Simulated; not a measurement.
# W2Al2B2, r2SCAN: a self-consistent calculation at fixed positions

Program: an electronic-structure code (development build), plane waves with its own PAW datasets. The cell is strained, with displaced atoms. It was generated, and needn't be a real material.

## Input

Lengths are in Å, energies in eV and positions fractional. Keys for the starting density, mixing and convergence are left out.

```yaml
crystal:
  lattice:
    - [3.156523, 0.033209, -0.011357]
    - [1.506141, -6.764809, 0.027015]
    - [0.011004, 0.014586, -2.998018]
  atoms:
    - { symbol: W, position: [0.914283, 0.177518, 0.746899] }
    - { symbol: W, position: [0.088888, 0.81292, 0.267841] }
    - { symbol: Al, position: [0.303413, 0.397551, 0.264388] }
    - { symbol: Al, position: [0.705588, 0.597124, 0.74962] }
    - { symbol: B, position: [0.455956, 0.068743, 0.248626] }
    - { symbol: B, position: [0.528974, 0.931673, 0.730286] }
kpoints:
  mp_grid: { grid: [6, 3, 6], shift: [0.0, 0.5, 0.5] }
magnetization:
  spin_polarized: false
scf:
  occupations: { method: cold, width: 0.0171 }
  lower_state_search: "off"
hamiltonian:
  pseudopotentials: { kind: paw }
  xc: r2scan
basis:
  ecutwfc: 500
```

## Result

- Free energy: -22189.9759 eV per cell, -3698.3293 eV per atom (its zero depends on the PAW datasets)
- Energy extrapolated to zero smearing: -22189.9759 eV per cell
- Valence electrons: 40
- k-points at the start of the run: 54
- Spin: not polarised

Electrons near each atom are the smooth valence density's integral over a sphere (radii in Å: W 1.40, Al 1.40, B 1.15). The spheres may overlap, only waves up to 11 Å⁻¹ are summed, and the values aren't ionic charges.

| Atom | Electrons |
|---|---|
| W 1 | 13.04 |
| W 2 | 13.01 |
| Al 3 | 2.87 |
| Al 4 | 2.88 |
| B 5 | 3.59 |
| B 6 | 3.59 |

Long-wave Fourier components of the smooth valence density, as its integral over the cell times exp(-iG·r), in electrons:

| h k l | d, Å | Re | Im |
|---|---|---|---|
| 0 1 0 | 6.780 | 11.1 | 0.24 |
| 0 2 0 | 3.390 | -8.43 | -0.66 |
| 1 0 0 | 3.088 | 9.88 | -0.26 |
| 1 1 0 | 3.060 | 9.33 | 0.12 |
| 0 0 1 | 2.998 | -1.24 | 0.04 |
| 0 1 -1 | 2.752 | -11.1 | -1.00 |
| 0 1 1 | 2.732 | 10.1 | -0.27 |
| 1 -1 0 | 2.614 | -2.93 | -0.05 |
| 1 2 0 | 2.562 | -3.48 | -0.19 |
| 0 3 0 | 2.260 | -8.77 | -0.84 |
| 0 2 -1 | 2.256 | -5.68 | -0.83 |
| 0 2 1 | 2.235 | 6.32 | 0.02 |
| 1 0 1 | 2.161 | -5.37 | 0.27 |
| 1 1 1 | 2.146 | 4.78 | -0.06 |

This state isn't known to be the ground state.
